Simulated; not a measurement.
# Tm2Cs2Se6Zn2, PBE: a self-consistent calculation at fixed positions

Program: an electronic-structure code (development build), plane waves with its own PAW datasets. The cell is strained, with displaced atoms. It was generated, and needn't be a real material.

## Input

Lengths are in Å, energies in eV and positions fractional. Keys for the starting density, mixing and convergence are left out.

```yaml
crystal:
  lattice:
    - [4.190216, 0.021476, 0.019155]
    - [2.053703, -7.961867, -0.010135]
    - [-0.050491, -0.026951, -11.088883]
  atoms:
    - { symbol: Tm, position: [0.018031, 0.982779, 0.007493] }
    - { symbol: Tm, position: [0.99743, 0.003795, 0.487917] }
    - { symbol: Cs, position: [0.753085, 0.516078, 0.761159] }
    - { symbol: Cs, position: [0.244408, 0.508815, 0.248688] }
    - { symbol: Se, position: [0.380684, 0.25267, 0.937904] }
    - { symbol: Se, position: [0.60969, 0.76094, 0.444541] }
    - { symbol: Se, position: [0.638668, 0.772996, 0.067884] }
    - { symbol: Se, position: [0.400911, 0.220836, 0.547345] }
    - { symbol: Se, position: [0.014207, 0.906087, 0.747529] }
    - { symbol: Se, position: [0.990931, 0.097732, 0.259057] }
    - { symbol: Zn, position: [0.489026, 0.08737, 0.75559] }
    - { symbol: Zn, position: [0.476958, 0.93975, 0.265611] }
kpoints:
  mp_grid: { grid: [5, 3, 2], shift: [0.5, 0.0, 0.5] }
magnetization:
  spin_polarized: false
scf:
  occupations: { method: fermi_dirac }
  lower_state_search: "off"
hamiltonian:
  pseudopotentials: { kind: paw }
  xc: pbe
basis:
  ecutwfc: 420
```

## Result

- Free energy: -76631.2018 eV per cell, -6385.9335 eV per atom (its zero depends on the PAW datasets)
- Energy extrapolated to zero smearing: -76630.7473 eV per cell
- Valence electrons: 184
- k-points at the start of the run: 15
- Spin: not polarised

Electrons near each atom are the smooth valence density's integral over a sphere (radii in Å: Tm 1.40, Cs 1.40, Se 1.40, Zn 1.40). The spheres may overlap, only waves up to 11 Å⁻¹ are summed, and the values aren't ionic charges.

| Atom | Electrons |
|---|---|
| Tm 1 | 20.79 |
| Tm 2 | 20.88 |
| Cs 3 | 6.68 |
| Cs 4 | 6.68 |
| Se 5 | 15.01 |
| Se 6 | 15.03 |
| Se 7 | 15.11 |
| Se 8 | 15.06 |
| Se 9 | 15.08 |
| Se 10 | 15.31 |
| Zn 11 | 11.33 |
| Zn 12 | 11.55 |

Long-wave Fourier components of the smooth valence density, as its integral over the cell times exp(-iG·r), in electrons:

| h k l | d, Å | Re | Im |
|---|---|---|---|
| 0 0 1 | 11.088 | -2.12 | -3.91 |
| 0 1 0 | 7.972 | 78.4 | 1.02 |
| 0 1 1 | 6.488 | 9.77 | -1.36 |
| 0 1 -1 | 6.458 | -17.7 | 5.77 |
| 0 0 2 | 5.544 | 20.3 | 6.36 |
| 0 1 2 | 4.562 | 16.6 | 2.41 |
| 0 1 -2 | 4.542 | 7.70 | -0.30 |
| 1 0 0 | 4.063 | 4.87 | -2.46 |
| 1 1 0 | 4.042 | 3.42 | 1.14 |
| 0 2 0 | 3.986 | 15.6 | 0.68 |
| 1 0 -1 | 3.827 | -1.66 | 0.66 |
| 1 1 -1 | 3.807 | 23.8 | 4.66 |
| 1 0 1 | 3.802 | 6.83 | -3.77 |
| 1 1 1 | 3.788 | -25.7 | 2.36 |

This state isn't known to be the ground state.
